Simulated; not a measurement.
# Ho2In2Dy2, a composed functional: a self-consistent calculation at fixed positions

Program: an electronic-structure code (development build), plane waves with its own PAW datasets. The cell is a known structure type with other elements put in, at an estimated volume. It was generated, and needn't be a real material.

## Input

Lengths are in Å, energies in eV and positions fractional. Keys for the starting density, mixing and convergence are left out.

```yaml
crystal:
  lattice:
    - [4.452036, 0.0, 0.0]
    - [0.0, 4.452036, 0.0]
    - [0.0, 0.0, 8.394196]
  atoms:
    - { symbol: Ho, position: [0.75, 0.25, 0.0] }
    - { symbol: Ho, position: [0.25, 0.75, 0.0] }
    - { symbol: In, position: [0.25, 0.25, 0.259] }
    - { symbol: In, position: [0.75, 0.75, 0.741] }
    - { symbol: Dy, position: [0.25, 0.25, 0.656] }
    - { symbol: Dy, position: [0.75, 0.75, 0.344] }
kpoints:
  mp_grid: { grid: [4, 4, 2], shift: [0.5, 0.5, 0.0] }
magnetization:
  spin_polarized: false
scf:
  occupations: { method: fermi_dirac }
  lower_state_search: "off"
hamiltonian:
  pseudopotentials: { kind: paw }
  xc: { exchange: { rpw86: 0.43, rpbe: 0.57 }, correlation: pbe }
basis:
  ecutwfc: 420
```

## Result

- Free energy: -55225.0357 eV per cell, -9204.1726 eV per atom (its zero depends on the PAW datasets)
- Energy extrapolated to zero smearing: -55223.6830 eV per cell
- Valence electrons: 108
- k-points at the start of the run: 6
- Spin: not polarised

Electrons near each atom are the smooth valence density's integral over a sphere (radii in Å: Ho 1.40, In 1.40, Dy 1.40). The spheres may overlap, only waves up to 11 Å⁻¹ are summed, and the values aren't ionic charges.

| Atom | Electrons |
|---|---|
| Ho 1 | 19.12 |
| Ho 2 | 19.12 |
| In 3 | 11.69 |
| In 4 | 11.69 |
| Dy 5 | 17.85 |
| Dy 6 | 17.85 |

Long-wave Fourier components of the smooth valence density, as its integral over the cell times exp(-iG·r), in electrons:

| h k l | d, Å | Re | Im |
|---|---|---|---|
| 0 0 1 | 8.394 | 17.2 | 0.00 |
| 0 0 2 | 4.197 | 1.71 | 0.00 |
| 0 1 1 | 3.933 | 6.11 | 0.00 |
| 0 1 -1 | 3.933 | -6.11 | 0.00 |
| 1 0 1 | 3.933 | 6.11 | 0.00 |
| 1 0 -1 | 3.933 | -6.11 | 0.00 |
| 1 1 0 | 3.148 | -13.9 | 0.00 |
| 1 -1 0 | 3.148 | 13.9 | 0.00 |
| 0 1 2 | 3.054 | -22.0 | 0.00 |
| 0 1 -2 | 3.054 | 22.0 | 0.00 |
| 1 0 2 | 3.054 | -22.0 | 0.00 |
| 1 0 -2 | 3.054 | 22.0 | 0.00 |
| 1 1 1 | 2.948 | 41.6 | 0.00 |
| 1 1 -1 | 2.948 | 41.6 | 0.00 |

This state isn't known to be the ground state.
